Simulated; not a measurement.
# Ce2O6B2, a composed functional: a self-consistent calculation at fixed positions

Program: an electronic-structure code (development build), plane waves with its own PAW datasets. The cell is disordered. It was generated, and needn't be a real material.

## Input

Lengths are in Å, energies in eV and positions fractional. Keys for the starting density, mixing and convergence are left out.

```yaml
crystal:
  lattice:
    - [5.260235, 0.412159, 0.308895]
    - [-0.038358, 4.995713, -0.035114]
    - [0.381256, 0.135515, 4.81218]
  atoms:
    - { symbol: Ce, position: [0.329856, 0.802916, 0.799058] }
    - { symbol: Ce, position: [0.675697, 0.385302, 0.218645] }
    - { symbol: O, position: [0.226397, 0.643952, 0.318109] }
    - { symbol: O, position: [0.83776, 0.885086, 0.94098] }
    - { symbol: B, position: [0.959077, 0.903554, 0.377135] }
    - { symbol: B, position: [0.708805, 0.147466, 0.718094] }
    - { symbol: O, position: [0.1541, 0.190472, 0.267872] }
    - { symbol: O, position: [0.065534, 0.379209, 0.825091] }
    - { symbol: O, position: [0.940244, 0.582865, 0.575343] }
    - { symbol: O, position: [0.619907, 0.886209, 0.328922] }
kpoints:
  mp_grid: { grid: [4, 4, 4], shift: [0.0, 0.5, 0.5] }
magnetization:
  spin_polarized: false
scf:
  occupations: { method: fermi_dirac, width: 0.0258 }
  lower_state_search: "off"
hamiltonian:
  pseudopotentials: { kind: paw }
  xc: { exchange: b88, correlation: pbe }
basis:
  ecutwfc: 420
```

## Result

- Free energy: -16917.7724 eV per cell, -1691.7772 eV per atom (its zero depends on the PAW datasets)
- Energy extrapolated to zero smearing: -16917.7614 eV per cell
- Valence electrons: 66
- k-points at the start of the run: 32
- Spin: not polarised

Electrons near each atom are the smooth valence density's integral over a sphere (radii in Å: Ce 1.40, O 0.95, B 1.15). The spheres may overlap, only waves up to 11 Å⁻¹ are summed, and the values aren't ionic charges.

| Atom | Electrons |
|---|---|
| Ce 1 | 9.17 |
| Ce 2 | 9.23 |
| O 3 | 5.54 |
| O 4 | 5.51 |
| B 5 | 2.50 |
| B 6 | 2.41 |
| O 7 | 5.44 |
| O 8 | 5.40 |
| O 9 | 5.47 |
| O 10 | 5.54 |

Long-wave Fourier components of the smooth valence density, as its integral over the cell times exp(-iG·r), in electrons:

| h k l | d, Å | Re | Im |
|---|---|---|---|
| 1 0 0 | 5.222 | 6.56 | 1.12 |
| 0 1 0 | 4.984 | -2.12 | 6.87 |
| 0 0 1 | 4.782 | -0.68 | -5.42 |
| 1 0 1 | 3.797 | 2.25 | 6.20 |
| 1 1 0 | 3.734 | -2.71 | -0.79 |
| 1 -1 0 | 3.489 | -7.40 | 5.94 |
| 0 1 1 | 3.469 | -1.10 | -2.44 |
| 0 1 -1 | 3.432 | 7.79 | -2.65 |
| 1 0 -1 | 3.307 | -2.59 | -3.89 |
| 1 1 1 | 3.108 | 3.44 | -3.78 |
| 1 -1 1 | 2.939 | 3.66 | -3.94 |
| 1 1 -1 | 2.801 | 3.40 | 3.04 |
| 1 -1 -1 | 2.712 | 5.16 | 7.85 |
| 2 0 0 | 2.611 | -5.38 | -5.55 |

This state isn't known to be the ground state.
